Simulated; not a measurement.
# CuSe6AgAs2, r2SCAN: a self-consistent calculation at fixed positions

Program: an electronic-structure code (development build), plane waves with its own PAW datasets. The cell is a known structure type with other elements put in, at an estimated volume. It was generated, and needn't be a real material.

## Input

Lengths are in Å, energies in eV and positions fractional. Keys for the starting density, mixing and convergence are left out.

```yaml
crystal:
  lattice:
    - [6.351993, 0.0, 0.0]
    - [3.175996, -5.52051, 0.0]
    - [2.024174, 0.0, -6.695947]
  atoms:
    - { symbol: Cu, position: [0.327, 0.346, 0.0] }
    - { symbol: Se, position: [0.3872, 0.6594, 0.7402] }
    - { symbol: Se, position: [0.9534, 0.6594, 0.2598] }
    - { symbol: Ag, position: [0.668, 0.664, 0.0] }
    - { symbol: Se, position: [0.7231, 0.0476, 0.7484] }
    - { symbol: Se, position: [0.2293, 0.0476, 0.2516] }
    - { symbol: As, position: [0.0511, 0.0, 0.8354] }
    - { symbol: As, position: [0.9489, 0.0, 0.1646] }
    - { symbol: Se, position: [0.5641, 0.3214, 0.2547] }
    - { symbol: Se, position: [0.1145, 0.3214, 0.7453] }
kpoints:
  mp_grid: { grid: [4, 3, 3], shift: [0.5, 0.5, 0.5] }
magnetization:
  spin_polarized: false
scf:
  occupations: { method: fermi_dirac, width: 0.122 }
  lower_state_search: "off"
hamiltonian:
  pseudopotentials: { kind: paw }
  xc: r2scan
basis:
  ecutwfc: 500
```

## Result

- Free energy: -56832.1982 eV per cell, -5683.2198 eV per atom (its zero depends on the PAW datasets)
- Energy extrapolated to zero smearing: -56832.0487 eV per cell
- Valence electrons: 164
- k-points at the start of the run: 18
- Spin: not polarised

Electrons near each atom are the smooth valence density's integral over a sphere (radii in Å: Cu 1.40, Se 1.40, Ag 1.40, As 1.40). The spheres may overlap, only waves up to 11 Å⁻¹ are summed, and the values aren't ionic charges.

| Atom | Electrons |
|---|---|
| Cu 1 | 18.43 |
| Se 2 | 15.16 |
| Se 3 | 15.16 |
| Ag 4 | 17.89 |
| Se 5 | 15.12 |
| Se 6 | 15.12 |
| As 7 | 14.88 |
| As 8 | 14.88 |
| Se 9 | 15.08 |
| Se 10 | 15.08 |

Long-wave Fourier components of the smooth valence density, as its integral over the cell times exp(-iG·r), in electrons:

| h k l | d, Å | Re | Im |
|---|---|---|---|
| 0 0 1 | 6.696 | 46.0 | 0.00 |
| 0 1 0 | 5.521 | 7.02 | -9.91 |
| 1 0 0 | 5.326 | 8.08 | -9.72 |
| 1 1 0 | 5.326 | 8.08 | 9.73 |
| 1 0 1 | 4.803 | 3.12 | -5.21 |
| 1 1 1 | 4.803 | 3.12 | 5.21 |
| 0 1 1 | 4.260 | -4.06 | -0.99 |
| 0 1 -1 | 4.260 | -4.06 | -0.99 |
| 1 1 -1 | 3.733 | -9.83 | -3.08 |
| 1 0 -1 | 3.733 | -9.83 | 3.08 |
| 0 0 2 | 3.348 | -50.4 | 0.00 |
| 1 1 2 | 3.227 | -18.6 | -6.73 |
| 1 0 2 | 3.227 | -18.6 | 6.73 |
| 1 2 0 | 3.148 | 45.8 | -1.17 |

This state isn't known to be the ground state.
